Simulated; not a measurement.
# Bi4Fe4O12, PBE +U: a self-consistent calculation at fixed positions

Program: an electronic-structure code (development build), plane waves with its own PAW datasets. The cell matches entry 2102912 of the Crystallography Open Database, at 0.970 times its volume per atom.

## Input

Lengths are in Å, energies in eV and positions fractional. Keys for the starting density, mixing and convergence are left out.

```yaml
crystal:
  lattice:
    - [0.0, 3.19607054, 9.18477045]
    - [5.53576404, 0.0, 0.0]
    - [0.0, -3.19607054, 4.59238523]
  atoms:
    - { symbol: Bi, position: [0.0, 0.0, 0.0] }
    - { symbol: Bi, position: [0.5, 0.5, 0.0] }
    - { symbol: Bi, position: [0.0, 0.5, 0.5] }
    - { symbol: Bi, position: [0.5, 0.0, 0.5] }
    - { symbol: Fe, position: [0.22083, 0.0, 0.22083], spin: 4.0 }
    - { symbol: Fe, position: [0.72083, 0.5, 0.22083], spin: -4.0 }
    - { symbol: Fe, position: [0.22083, 0.5, 0.72083], spin: 4.0 }
    - { symbol: Fe, position: [0.72083, 0.0, 0.72083], spin: -4.0 }
    - { symbol: O, position: [0.46151, 0.93935, 0.93496] }
    - { symbol: O, position: [0.96151, 0.43935, 0.93496] }
    - { symbol: O, position: [0.16791, 0.76705, 0.52216] }
    - { symbol: O, position: [0.66791, 0.26705, 0.52216] }
    - { symbol: O, position: [0.22856, 0.2936, 0.40086] }
    - { symbol: O, position: [0.72856, 0.7936, 0.40086] }
    - { symbol: O, position: [0.22856, 0.2064, 0.90086] }
    - { symbol: O, position: [0.72856, 0.7064, 0.90086] }
    - { symbol: O, position: [0.46151, 0.56065, 0.43496] }
    - { symbol: O, position: [0.96151, 0.06065, 0.43496] }
    - { symbol: O, position: [0.16791, 0.73295, 0.02216] }
    - { symbol: O, position: [0.66791, 0.23295, 0.02216] }
kpoints:
  mp_grid: { grid: [3, 3, 4], shift: [0.0, 0.0, 0.5] }
magnetization:
  spin_polarized: true
scf:
  occupations: { method: fermi_dirac }
hamiltonian:
  pseudopotentials: { kind: paw }
  xc: pbe
  hubbard:
    projectors: all-electron-ortho-atomic
    sites: [{ species: Fe, l: d, u_eff: 3.52 }]
basis:
  ecutwfc: 420
```

## Result

- Free energy: -74305.6093 eV per cell, -3715.2805 eV per atom (its zero depends on the PAW datasets)
- Energy extrapolated to zero smearing: -74305.6093 eV per cell
- Valence electrons: 196
- k-points at the start of the run: 18 (the crystal's symmetry wasn't imposed)
- Spin: collinear
- Total spin moment of the cell: about 0.0 μB

Electrons near each atom are the smooth valence density's integral over a sphere (radii in Å: Bi 1.40, Fe 1.40, O 0.95). The spheres may overlap, only waves up to 11 Å⁻¹ are summed, and the values aren't ionic charges. The spin moments are the program's own, from other spheres that don't overlap.

| Atom | Electrons | Spin moment, μB |
|---|---|---|
| Bi 1 | 12.69 | 0.00 |
| Bi 2 | 12.69 | 0.00 |
| Bi 3 | 12.69 | 0.00 |
| Bi 4 | 12.69 | 0.00 |
| Fe 5 | 15.98 | -3.74 |
| Fe 6 | 15.98 | -3.74 |
| Fe 7 | 15.98 | 3.74 |
| Fe 8 | 15.98 | 3.74 |
| O 9 | 5.71 | -0.05 |
| O 10 | 5.71 | -0.05 |
| O 11 | 5.71 | -0.05 |
| O 12 | 5.71 | -0.05 |
| O 13 | 5.71 | -0.05 |
| O 14 | 5.71 | -0.05 |
| O 15 | 5.71 | 0.05 |
| O 16 | 5.71 | 0.05 |
| O 17 | 5.71 | 0.05 |
| O 18 | 5.71 | 0.05 |
| O 19 | 5.71 | 0.05 |
| O 20 | 5.71 | 0.05 |

Long-wave Fourier components of the smooth valence density, as its integral over the cell times exp(-iG·r), in electrons:

| h k l | d, Å | Re | Im |
|---|---|---|---|
| 1 1 1 | 3.935 | -20.0 | -31.6 |
| 1 -1 1 | 3.935 | -20.0 | -31.6 |
| 2 0 0 | 3.935 | -20.0 | -31.6 |
| 3 1 1 | 2.797 | 52.1 | 16.7 |
| 3 -1 1 | 2.797 | 52.1 | 16.7 |
| 2 0 2 | 2.797 | 52.1 | 16.7 |
| 0 2 0 | 2.768 | 52.5 | 0.00 |
| 1 1 -1 | 2.768 | 52.5 | 0.00 |
| 1 -1 -1 | 2.768 | 52.5 | 0.00 |
| 2 2 1 | 2.371 | -16.6 | 13.2 |
| 2 -2 1 | 2.371 | 16.6 | -13.2 |
| 1 1 2 | 2.371 | 16.6 | -13.2 |
| 1 -1 2 | 2.371 | -16.6 | 13.2 |
| 3 1 0 | 2.371 | 16.6 | -13.2 |

This state isn't known to be the ground state.
